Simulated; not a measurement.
# I2Zn2O8H2, r2SCAN: a self-consistent calculation at fixed positions

Program: an electronic-structure code (development build), plane waves with its own PAW datasets. The cell is strained, with displaced atoms. It was generated, and needn't be a real material.

## Input

Lengths are in Å, energies in eV and positions fractional. Keys for the starting density, mixing and convergence are left out.

```yaml
crystal:
  lattice:
    - [4.64374, -0.064484, 0.02499]
    - [2.399355, -5.55422, 0.024707]
    - [-0.031743, 0.013728, -6.277759]
  atoms:
    - { symbol: I, position: [0.760062, 0.396719, 0.653971] }
    - { symbol: I, position: [0.161186, 0.621261, 0.155065] }
    - { symbol: Zn, position: [0.456641, 0.008087, 0.896664] }
    - { symbol: Zn, position: [0.440484, 0.009111, 0.409244] }
    - { symbol: O, position: [0.702548, 0.130161, 0.646435] }
    - { symbol: O, position: [0.805851, 0.890897, 0.139512] }
    - { symbol: O, position: [0.030032, 0.323506, 0.440598] }
    - { symbol: O, position: [0.367369, 0.671955, 0.923056] }
    - { symbol: O, position: [0.569991, 0.329485, 0.445556] }
    - { symbol: O, position: [0.892371, 0.678442, 0.924081] }
    - { symbol: O, position: [0.204044, 0.160294, 0.143779] }
    - { symbol: O, position: [0.3767, 0.820484, 0.645476] }
    - { symbol: H, position: [0.042445, 0.312789, 0.144937] }
    - { symbol: H, position: [0.361037, 0.674722, 0.63709] }
kpoints:
  mp_grid: { grid: [4, 3, 3], shift: [0.0, 0.0, 0.0] }
magnetization:
  spin_polarized: false
scf:
  occupations: { method: tetrahedron }
  lower_state_search: "off"
hamiltonian:
  pseudopotentials: { kind: paw }
  xc: r2scan
basis:
  ecutwfc: 500
```

## Result

- Free energy: -26261.6285 eV per cell, -1875.8306 eV per atom (its zero depends on the PAW datasets)
- Valence electrons: 108
- k-points at the start of the run: 19
- Spin: not polarised

Electrons near each atom are the smooth valence density's integral over a sphere (radii in Å: I 1.40, Zn 1.40, O 0.95, H 0.66). The spheres may overlap, only waves up to 11 Å⁻¹ are summed, and the values aren't ionic charges.

| Atom | Electrons |
|---|---|
| I 1 | 16.80 |
| I 2 | 16.09 |
| Zn 3 | 11.45 |
| Zn 4 | 11.46 |
| O 5 | 5.88 |
| O 6 | 5.81 |
| O 7 | 5.87 |
| O 8 | 5.78 |
| O 9 | 5.94 |
| O 10 | 5.79 |
| O 11 | 5.94 |
| O 12 | 5.95 |
| H 13 | 1.21 |
| H 14 | 1.25 |

Long-wave Fourier components of the smooth valence density, as its integral over the cell times exp(-iG·r), in electrons:

| h k l | d, Å | Re | Im |
|---|---|---|---|
| 0 0 1 | 6.277 | -0.85 | 2.02 |
| 0 1 0 | 5.520 | 2.31 | -0.07 |
| 1 1 0 | 4.323 | -8.50 | -3.64 |
| 1 0 0 | 4.237 | -11.7 | -3.24 |
| 0 1 -1 | 4.154 | -1.58 | 25.2 |
| 0 1 1 | 4.137 | 4.10 | 22.5 |
| 1 1 -1 | 3.579 | -25.1 | 4.50 |
| 1 1 1 | 3.542 | 7.44 | 24.7 |
| 1 0 -1 | 3.525 | 26.4 | -0.69 |
| 1 0 1 | 3.499 | -8.85 | -24.7 |
| 0 0 2 | 3.139 | 6.05 | -8.31 |
| 1 2 0 | 2.924 | -35.3 | -1.88 |
| 1 -1 0 | 2.845 | -32.0 | -5.65 |
| 0 2 0 | 2.760 | 4.70 | -2.64 |

This state isn't known to be the ground state.
